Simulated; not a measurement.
# Ta8O4, a composed functional: a self-consistent calculation at fixed positions

Program: an electronic-structure code (development build), plane waves with its own PAW datasets. The cell matches entry 1541814 of the Crystallography Open Database, at 1.040 times its volume per atom.

## Input

Lengths are in Å, energies in eV and positions fractional. Keys for the starting density, mixing and convergence are left out.

```yaml
crystal:
  lattice:
    - [-3.38449944, 3.38449944, 3.38449944]
    - [3.38449944, -3.38449944, 3.38449944]
    - [3.38449944, 3.38449944, -3.38449944]
  atoms:
    - { symbol: Ta, position: [0.0, 0.5, 0.5] }
    - { symbol: Ta, position: [0.5, 0.0, 0.5] }
    - { symbol: Ta, position: [0.5, 0.5, 0.0] }
    - { symbol: O, position: [0.25, 0.25, 0.25] }
    - { symbol: O, position: [0.75, 0.0, 0.0] }
    - { symbol: O, position: [0.0, 0.0, 0.75] }
    - { symbol: O, position: [0.0, 0.75, 0.0] }
    - { symbol: Ta, position: [0.0, 0.0, 0.0] }
    - { symbol: Ta, position: [0.5, 0.5, 0.5] }
    - { symbol: Ta, position: [0.5, 0.0, 0.0] }
    - { symbol: Ta, position: [0.0, 0.0, 0.5] }
    - { symbol: Ta, position: [0.0, 0.5, 0.0] }
kpoints:
  mp_grid: { grid: [4, 4, 4], shift: [0.0, 0.0, 0.0] }
magnetization:
  spin_polarized: false
scf:
  occupations: { method: fermi_dirac, width: 0.0587 }
  lower_state_search: "off"
hamiltonian:
  pseudopotentials: { kind: paw }
  xc: { exchange: { rpw86: 0.31, b88: 0.69 }, correlation: lyp }
basis:
  ecutwfc: 420
```

## Result

- Free energy: -81960.7752 eV per cell, -6830.0646 eV per atom (its zero depends on the PAW datasets)
- Energy extrapolated to zero smearing: -81960.7104 eV per cell
- Valence electrons: 128
- k-points at the start of the run: 8
- Spin: not polarised

Electrons near each atom are the smooth valence density's integral over a sphere (radii in Å: Ta 1.40, O 0.95). The spheres may overlap, only waves up to 11 Å⁻¹ are summed, and the values aren't ionic charges.

| Atom | Electrons |
|---|---|
| Ta 1 | 11.40 |
| Ta 2 | 11.40 |
| Ta 3 | 11.40 |
| O 4 | 7.15 |
| O 5 | 7.15 |
| O 6 | 7.15 |
| O 7 | 7.15 |
| Ta 8 | 19.23 |
| Ta 9 | 13.35 |
| Ta 10 | 13.35 |
| Ta 11 | 13.35 |
| Ta 12 | 13.35 |

Long-wave Fourier components of the smooth valence density, as its integral over the cell times exp(-iG·r), in electrons:

| h k l | d, Å | Re | Im |
|---|---|---|---|
| 0 1 -1 | 4.786 | 10.2 | 0.00 |
| 1 0 0 | 4.786 | 10.2 | 0.00 |
| 0 0 1 | 4.786 | 10.2 | 0.00 |
| 0 1 0 | 4.786 | 10.2 | 0.00 |
| 1 0 -1 | 4.786 | 10.2 | 0.00 |
| 1 -1 0 | 4.786 | 10.2 | 0.00 |
| 0 1 -2 | 2.763 | 0.46 | 8.43 |
| 0 2 -1 | 2.763 | 0.46 | -8.43 |
| 1 0 1 | 2.763 | 0.46 | 8.43 |
| 1 1 0 | 2.763 | 0.46 | 8.43 |
| 1 1 -2 | 2.763 | 0.46 | 8.43 |
| 2 0 -1 | 2.763 | 0.46 | -8.43 |
| 0 1 1 | 2.763 | 0.46 | 8.43 |
| 1 0 -2 | 2.763 | 0.46 | 8.43 |

This state isn't known to be the ground state.
